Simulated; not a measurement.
# SmC2Co, r2SCAN: a self-consistent calculation at fixed positions

Program: an electronic-structure code (development build), plane waves with its own PAW datasets. The cell is a known structure type with other elements put in, at an estimated volume. It was generated, and needn't be a real material.

## Input

Lengths are in Å, energies in eV and positions fractional. Keys for the starting density, mixing and convergence are left out.

```yaml
crystal:
  lattice:
    - [-3.667809, 0.0, 0.0]
    - [0.0, -2.318196, 3.107105]
    - [0.0, 2.318196, 3.107105]
  atoms:
    - { symbol: Sm, position: [0.0, 0.0, 0.0] }
    - { symbol: C, position: [0.5, 0.145, 0.453] }
    - { symbol: C, position: [0.5, 0.453, 0.145] }
    - { symbol: Co, position: [0.5, 0.622, 0.622] }
kpoints:
  mp_grid: { grid: [5, 5, 5], shift: [0.0, 0.5, 0.5] }
magnetization:
  spin_polarized: false
scf:
  occupations: { method: fermi_dirac, width: 0.0244 }
  lower_state_search: "off"
hamiltonian:
  pseudopotentials: { kind: paw }
  xc: r2scan
basis:
  ecutwfc: 500
```

## Result

- Free energy: -13888.6679 eV per cell, -3472.1670 eV per atom (its zero depends on the PAW datasets)
- Energy extrapolated to zero smearing: -13888.6528 eV per cell
- Valence electrons: 41
- k-points at the start of the run: 27
- Spin: not polarised

Electrons near each atom are the smooth valence density's integral over a sphere (radii in Å: Sm 1.40, C 1.06, Co 1.39). The spheres may overlap, only waves up to 11 Å⁻¹ are summed, and the values aren't ionic charges.

| Atom | Electrons |
|---|---|
| Sm 1 | 13.75 |
| C 2 | 4.09 |
| C 3 | 4.09 |
| Co 4 | 17.28 |

Long-wave Fourier components of the smooth valence density, as its integral over the cell times exp(-iG·r), in electrons:

| h k l | d, Å | Re | Im |
|---|---|---|---|
| 0 0 1 | 3.716 | -0.56 | 6.64 |
| 0 1 0 | 3.716 | -0.56 | 6.64 |
| 1 0 0 | 3.668 | -9.16 | 0.00 |
| 0 1 1 | 3.107 | 5.41 | -10.1 |
| 1 0 1 | 2.610 | 16.5 | -5.99 |
| 1 0 -1 | 2.610 | 16.5 | 5.99 |
| 1 1 0 | 2.610 | 16.5 | -5.99 |
| 1 -1 0 | 2.610 | 16.5 | 5.99 |
| 1 1 1 | 2.371 | 9.00 | 8.97 |
| 1 -1 -1 | 2.371 | 9.00 | -8.97 |
| 0 1 -1 | 2.318 | 15.9 | 0.00 |
| 1 1 -1 | 1.960 | -3.58 | 0.00 |
| 1 -1 1 | 1.960 | -3.58 | 0.00 |
| 0 1 2 | 1.891 | 11.5 | 7.46 |

A later search on this cell and these settings reached a state 41 meV per atom lower, so the state above isn't the ground state.
